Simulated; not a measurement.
# Au8S8, a composed functional: a self-consistent calculation at fixed positions

Program: an electronic-structure code (development build), plane waves with its own PAW datasets. The cell is disordered. It was generated, and needn't be a real material.

## Input

Lengths are in Å, energies in eV and positions fractional. Keys for the starting density, mixing and convergence are left out.

```yaml
crystal:
  lattice:
    - [6.125215, -1.442452, 1.505757]
    - [-0.244565, 7.561135, -0.006402]
    - [-1.661561, 0.114187, 6.604381]
  atoms:
    - { symbol: Au, position: [0.372287, 0.03231, 0.133707] }
    - { symbol: Au, position: [0.638313, 0.616731, 0.587474] }
    - { symbol: Au, position: [0.796489, 0.033737, 0.337317] }
    - { symbol: Au, position: [0.477165, 0.387985, 0.93157] }
    - { symbol: Au, position: [0.38831, 0.889499, 0.544924] }
    - { symbol: Au, position: [0.08274, 0.359847, 0.15512] }
    - { symbol: Au, position: [0.91558, 0.631515, 0.932064] }
    - { symbol: Au, position: [0.506774, 0.694364, 0.191839] }
    - { symbol: S, position: [0.085611, 0.696748, 0.298033] }
    - { symbol: S, position: [0.698466, 0.407745, 0.280088] }
    - { symbol: S, position: [0.975283, 0.460945, 0.571523] }
    - { symbol: S, position: [0.986874, 0.90355, 0.649845] }
    - { symbol: S, position: [0.93558, 0.191618, 0.810024] }
    - { symbol: S, position: [0.659281, 0.889665, 0.856908] }
    - { symbol: S, position: [0.290548, 0.334248, 0.502554] }
    - { symbol: S, position: [0.617236, 0.236679, 0.615553] }
kpoints:
  mp_grid: { grid: [3, 3, 3], shift: [0.0, 0.0, 0.0] }
magnetization:
  spin_polarized: false
scf:
  occupations: { method: fermi_dirac, width: 0.0726 }
  lower_state_search: "off"
hamiltonian:
  pseudopotentials: { kind: paw }
  xc:
    exchange: { pbe: { weight: 1.0, kappa: 0.817, mu: 0.2786 } }
    correlation: { pbe: { weight: 1.0, beta: 0.0654 } }
basis:
  ecutwfc: 420
```

## Result

- Free energy: -113243.5542 eV per cell, -7077.7221 eV per atom (its zero depends on the PAW datasets)
- Energy extrapolated to zero smearing: -113243.4850 eV per cell
- Valence electrons: 200
- k-points at the start of the run: 14
- Spin: not polarised

Electrons near each atom are the smooth valence density's integral over a sphere (radii in Å: Au 1.40, S 1.32). The spheres may overlap, only waves up to 11 Å⁻¹ are summed, and the values aren't ionic charges.

| Atom | Electrons |
|---|---|
| Au 1 | 17.62 |
| Au 2 | 17.76 |
| Au 3 | 17.65 |
| Au 4 | 17.69 |
| Au 5 | 17.69 |
| Au 6 | 17.68 |
| Au 7 | 17.66 |
| Au 8 | 17.68 |
| S 9 | 5.11 |
| S 10 | 5.11 |
| S 11 | 5.16 |
| S 12 | 5.10 |
| S 13 | 5.07 |
| S 14 | 5.10 |
| S 15 | 5.09 |
| S 16 | 5.18 |

Long-wave Fourier components of the smooth valence density, as its integral over the cell times exp(-iG·r), in electrons:

| h k l | d, Å | Re | Im |
|---|---|---|---|
| 0 1 0 | 7.316 | -10.7 | 12.6 |
| 0 0 1 | 6.809 | 4.59 | -21.1 |
| 1 0 0 | 6.259 | -25.5 | 12.3 |
| 1 -1 0 | 5.493 | 2.40 | 4.64 |
| 0 1 1 | 5.041 | -25.8 | -26.5 |
| 0 1 -1 | 4.930 | -14.4 | -0.13 |
| 1 0 -1 | 4.615 | 18.6 | -11.5 |
| 1 0 1 | 4.601 | -4.84 | -9.58 |
| 1 -1 -1 | 4.317 | -22.7 | -26.9 |
| 1 1 0 | 4.253 | -19.9 | -21.8 |
| 1 -1 1 | 4.235 | 34.7 | -2.03 |
| 0 2 0 | 3.658 | 12.8 | 2.45 |
| 1 1 1 | 3.625 | -24.2 | 18.6 |
| 1 1 -1 | 3.590 | -10.1 | 7.85 |

This state isn't known to be the ground state.
